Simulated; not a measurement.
# LaO6Ba2Ru, r2SCAN: a self-consistent calculation at fixed positions

Program: an electronic-structure code (development build), plane waves with its own PAW datasets. The cell is strained, with displaced atoms. It was generated, and needn't be a real material.

## Input

Lengths are in Å, energies in eV and positions fractional. Keys for the starting density, mixing and convergence are left out.

```yaml
crystal:
  lattice:
    - [2.886698, 2.962555, 4.081137]
    - [2.919462, -2.97325, 4.08242]
    - [6.029906, -0.029453, -0.123236]
  atoms:
    - { symbol: La, position: [0.508542, 0.480367, 0.983184] }
    - { symbol: O, position: [0.196574, 0.777186, 0.29168] }
    - { symbol: O, position: [0.786903, 0.24733, 0.728775] }
    - { symbol: O, position: [0.790138, 0.252982, 0.2317] }
    - { symbol: O, position: [0.19194, 0.760369, 0.764661] }
    - { symbol: Ba, position: [0.723723, 0.754219, 0.258582] }
    - { symbol: Ba, position: [0.254384, 0.280761, 0.73473] }
    - { symbol: Ru, position: [0.979601, 0.018147, 0.492496] }
    - { symbol: O, position: [0.281197, 0.207101, 0.282742] }
    - { symbol: O, position: [0.751485, 0.801157, 0.704809] }
kpoints:
  mp_grid: { grid: [4, 4, 4], shift: [0.0, 0.5, 0.0] }
magnetization:
  spin_polarized: false
scf:
  occupations: { method: gaussian, width: 0.2518 }
  lower_state_search: "off"
hamiltonian:
  pseudopotentials: { kind: paw }
  xc: r2scan
basis:
  ecutwfc: 500
```

## Result

- Free energy: -27504.3674 eV per cell, -2750.4367 eV per atom (its zero depends on the PAW datasets)
- Energy extrapolated to zero smearing: -27504.2313 eV per cell
- Valence electrons: 83
- k-points at the start of the run: 32
- Spin: not polarised

Electrons near each atom are the smooth valence density's integral over a sphere (radii in Å: La 1.40, O 0.95, Ba 1.40, Ru 1.40). The spheres may overlap, only waves up to 11 Å⁻¹ are summed, and the values aren't ionic charges.

| Atom | Electrons |
|---|---|
| La 1 | 8.75 |
| O 2 | 5.71 |
| O 3 | 5.78 |
| O 4 | 5.75 |
| O 5 | 5.70 |
| Ba 6 | 7.37 |
| Ba 7 | 7.37 |
| Ru 8 | 16.00 |
| O 9 | 5.75 |
| O 10 | 5.75 |

Long-wave Fourier components of the smooth valence density, as the integral over the cell of the density times exp(-iG·r), in electrons:

| h k l | d, Å | Re | Im |
|---|---|---|---|
| 0 0 1 | 4.985 | -10.2 | 0.21 |
| 1 0 0 | 4.828 | 9.58 | 2.28 |
| 0 1 0 | 4.820 | 8.88 | -2.35 |
| 1 1 1 | 4.765 | -8.41 | 0.49 |
| 0 1 1 | 4.250 | -18.2 | -2.89 |
| 1 0 1 | 4.206 | -17.2 | 0.08 |
| 1 1 0 | 4.140 | 17.6 | 2.25 |
| 1 0 -1 | 3.018 | -11.7 | -1.15 |
| 1 1 2 | 3.012 | 11.1 | 2.77 |
| 0 1 -1 | 2.999 | -12.3 | 1.47 |
| 1 -1 0 | 2.968 | 11.0 | 0.13 |
| 1 2 1 | 2.916 | -10.7 | -2.18 |
| 2 1 1 | 2.905 | -11.2 | -3.22 |
| 0 1 2 | 2.598 | 0.85 | -0.25 |

This state isn't known to be the ground state.
